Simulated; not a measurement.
# Na2Yb2Se4, PBE: a self-consistent calculation at fixed positions

Program: an electronic-structure code (development build), plane waves with its own PAW datasets. The cell is strained, with displaced atoms. It was generated, and needn't be a real material.

## Input

Lengths are in Å, energies in eV and positions fractional. Keys for the starting density, mixing and convergence are left out.

```yaml
crystal:
  lattice:
    - [6.15387, 3.505287, -0.086835]
    - [-2.076916, 3.549671, 0.056419]
    - [1.92904, 1.209042, 6.593965]
  atoms:
    - { symbol: Na, position: [0.000647, 0.008187, 0.994594] }
    - { symbol: Na, position: [0.492198, 0.516977, 0.997855] }
    - { symbol: Yb, position: [0.997187, 0.48466, 0.491469] }
    - { symbol: Yb, position: [0.508569, 0.989826, 0.497689] }
    - { symbol: Se, position: [0.256985, 0.498259, 0.730464] }
    - { symbol: Se, position: [0.759045, 0.009402, 0.725629] }
    - { symbol: Se, position: [0.245446, 0.005616, 0.273468] }
    - { symbol: Se, position: [0.747691, 0.493433, 0.26768] }
kpoints:
  mp_grid: { grid: [3, 5, 3], shift: [0.5, 0.5, 0.5] }
magnetization:
  spin_polarized: false
scf:
  occupations: { method: fermi_dirac }
  lower_state_search: "off"
hamiltonian:
  pseudopotentials: { kind: paw }
  xc: pbe
basis:
  ecutwfc: 420
```

## Result

- Free energy: -52450.7120 eV per cell, -6556.3390 eV per atom (its zero depends on the PAW datasets)
- Energy extrapolated to zero smearing: -52450.5237 eV per cell
- Valence electrons: 130
- k-points at the start of the run: 23
- Spin: not polarised

Electrons near each atom are the smooth valence density's integral over a sphere (radii in Å: Na 1.40, Yb 1.40, Se 1.40). The spheres may overlap, only waves up to 11 Å⁻¹ are summed, and the values aren't ionic charges.

| Atom | Electrons |
|---|---|
| Na 1 | 8.28 |
| Na 2 | 8.28 |
| Yb 3 | 22.05 |
| Yb 4 | 22.02 |
| Se 5 | 15.10 |
| Se 6 | 15.15 |
| Se 7 | 15.13 |
| Se 8 | 15.15 |

Long-wave Fourier components of the smooth valence density, as its integral over the cell times exp(-iG·r), in electrons:

| h k l | d, Å | Re | Im |
|---|---|---|---|
| 1 0 0 | 6.722 | 0.44 | 1.11 |
| 0 0 1 | 6.619 | -34.8 | -1.11 |
| 1 0 1 | 5.698 | 0.11 | -2.53 |
| 1 0 -1 | 4.113 | -0.24 | -1.08 |
| 0 1 0 | 4.111 | 0.06 | -2.12 |
| 1 -1 0 | 3.539 | -20.4 | 4.95 |
| 0 1 1 | 3.537 | -0.99 | 2.05 |
| 1 1 0 | 3.476 | -18.9 | -3.07 |
| 2 0 1 | 3.470 | -18.3 | 0.97 |
| 0 1 -1 | 3.449 | -0.68 | 0.38 |
| 1 0 2 | 3.428 | 1.11 | 2.52 |
| 2 0 0 | 3.361 | 1.80 | 0.72 |
| 1 1 1 | 3.345 | 1.78 | 3.85 |
| 1 -1 1 | 3.323 | 1.96 | -0.52 |

This state isn't known to be the ground state.
